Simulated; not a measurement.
# O, PBE: a self-consistent calculation at fixed positions

Program: an electronic-structure code (development build), plane waves with its own PAW datasets. The system is an isolated atom, molecule or cluster in a periodic box.

## Input

Lengths are in Å, energies in eV and positions fractional. Keys for the starting density, mixing and convergence are left out.

```yaml
crystal:
  lattice:
    - [5.544042, 0.0, 0.0]
    - [0.0, 9.245197, 0.0]
    - [0.0, 0.0, 8.065109]
  atoms:
    - { symbol: O, position: [0.369148, 0.235411, 0.325932] }
kpoints:
  mp_grid: { grid: [1, 1, 1], shift: [0.0, 0.0, 0.0] }
magnetization:
  spin_polarized: false
scf:
  occupations: { method: fermi_dirac }
  lower_state_search: "off"
hamiltonian:
  pseudopotentials: { kind: paw }
  xc: pbe
basis:
  ecutwfc: 420
```

## Result

- Free energy: -560.3307 eV per cell, -560.3307 eV per atom (its zero depends on the PAW datasets)
- Energy extrapolated to zero smearing: -560.1398 eV per cell
- Valence electrons: 6
- k-points at the start of the run: 1
- Spin: not polarised

Electrons near each atom are the smooth valence density's integral over a sphere (radii in Å: O 0.95). The spheres may overlap, only waves up to 11 Å⁻¹ are summed, and the values aren't ionic charges.

| Atom | Electrons |
|---|---|
| O 1 | 5.00 |

Long-wave Fourier components of the smooth valence density, as its integral over the cell times exp(-iG·r), in electrons:

| h k l | d, Å | Re | Im |
|---|---|---|---|
| 0 1 0 | 9.245 | 0.53 | -5.73 |
| 0 0 1 | 8.065 | -2.61 | -5.05 |
| 0 1 1 | 6.078 | -5.05 | 2.05 |
| 0 1 -1 | 6.078 | 4.60 | 2.94 |
| 1 0 0 | 5.544 | -3.65 | -3.93 |
| 1 1 0 | 4.755 | -4.08 | 3.15 |
| 1 -1 0 | 4.755 | 3.44 | -3.84 |
| 0 2 0 | 4.623 | -5.02 | -0.93 |
| 1 0 1 | 4.569 | -1.72 | 4.79 |
| 1 0 -1 | 4.569 | 4.90 | -1.37 |
| 1 1 1 | 4.096 | 4.44 | 2.07 |
| 1 1 -1 | 4.096 | -0.88 | -4.82 |
| 1 -1 1 | 4.096 | -4.74 | -1.23 |
| 1 -1 -1 | 4.096 | 1.74 | 4.58 |

This state isn't known to be the ground state.
